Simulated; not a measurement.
# HoPb3, PBE0: a self-consistent calculation at fixed positions

Program: an electronic-structure code (development build), plane waves with its own PAW datasets. The cell is a known structure type with other elements put in, at an estimated volume. It was generated, and needn't be a real material.

## Input

Lengths are in Å, energies in eV and positions fractional. Keys for the starting density, mixing and convergence are left out.

```yaml
crystal:
  lattice:
    - [4.77515678, 0.0, 0.0]
    - [0.0, 4.77515678, 0.0]
    - [0.0, 0.0, 4.77515678]
  atoms:
    - { symbol: Ho, position: [0.0, 0.0, 0.0], spin: 4.0 }
    - { symbol: Pb, position: [0.0, 0.5, 0.5], spin: 0.0 }
    - { symbol: Pb, position: [0.5, 0.0, 0.5], spin: 0.0 }
    - { symbol: Pb, position: [0.5, 0.5, 0.0], spin: 0.0 }
kpoints:
  mp_grid: { grid: [4, 4, 4], shift: [0, 0, 0] }
magnetization:
  spin_polarized: true
scf:
  occupations: { method: fermi_dirac, width: 0.0152 }
hamiltonian:
  pseudopotentials: { kind: paw }
  xc: pbe0
basis:
  ecutwfc: 420
```

## Result

- Free energy: -47040.0777 eV per cell, -11760.0194 eV per atom (its zero depends on the PAW datasets)
- Energy extrapolated to zero smearing: -47040.0776 eV per cell
- Valence electrons: 63
- k-points at the start of the run: 10
- Spin: collinear
- Total spin moment of the cell: about 3.9 μB

Electrons near each atom are the smooth valence density's integral over a sphere (radii in Å: Ho 1.40, Pb 1.40). The spheres may overlap, only waves up to 11 Å⁻¹ are summed, and the values aren't ionic charges. The spin moments are the program's own, from other spheres that don't overlap.

| Atom | Electrons | Spin moment, μB |
|---|---|---|
| Ho 1 | 18.64 | 4.02 |
| Pb 2 | 12.08 | -0.03 |
| Pb 3 | 12.09 | -0.03 |
| Pb 4 | 12.08 | -0.02 |

Long-wave Fourier components of the smooth valence density, as its integral over the cell times exp(-iG·r), in electrons:

| h k l | d, Å | Re | Im |
|---|---|---|---|
| 0 0 1 | 4.775 | 6.33 | 0.00 |
| 0 1 0 | 4.775 | 6.34 | 0.00 |
| 1 0 0 | 4.775 | 6.34 | 0.00 |
| 0 1 1 | 3.377 | 5.88 | 0.00 |
| 0 1 -1 | 3.377 | 5.88 | 0.00 |
| 1 0 1 | 3.377 | 5.88 | 0.00 |
| 1 0 -1 | 3.377 | 5.88 | 0.00 |
| 1 1 0 | 3.377 | 5.88 | 0.00 |
| 1 -1 0 | 3.377 | 5.87 | 0.00 |
| 1 1 1 | 2.757 | 32.9 | 0.00 |
| 1 1 -1 | 2.757 | 32.9 | 0.00 |
| 1 -1 1 | 2.757 | 32.9 | 0.00 |
| 1 -1 -1 | 2.757 | 32.9 | 0.00 |
| 0 0 2 | 2.388 | 28.0 | 0.00 |

This state isn't known to be the ground state. A hybrid can settle in a wrong state on a partly filled d or f shell, so these values are doubtful.
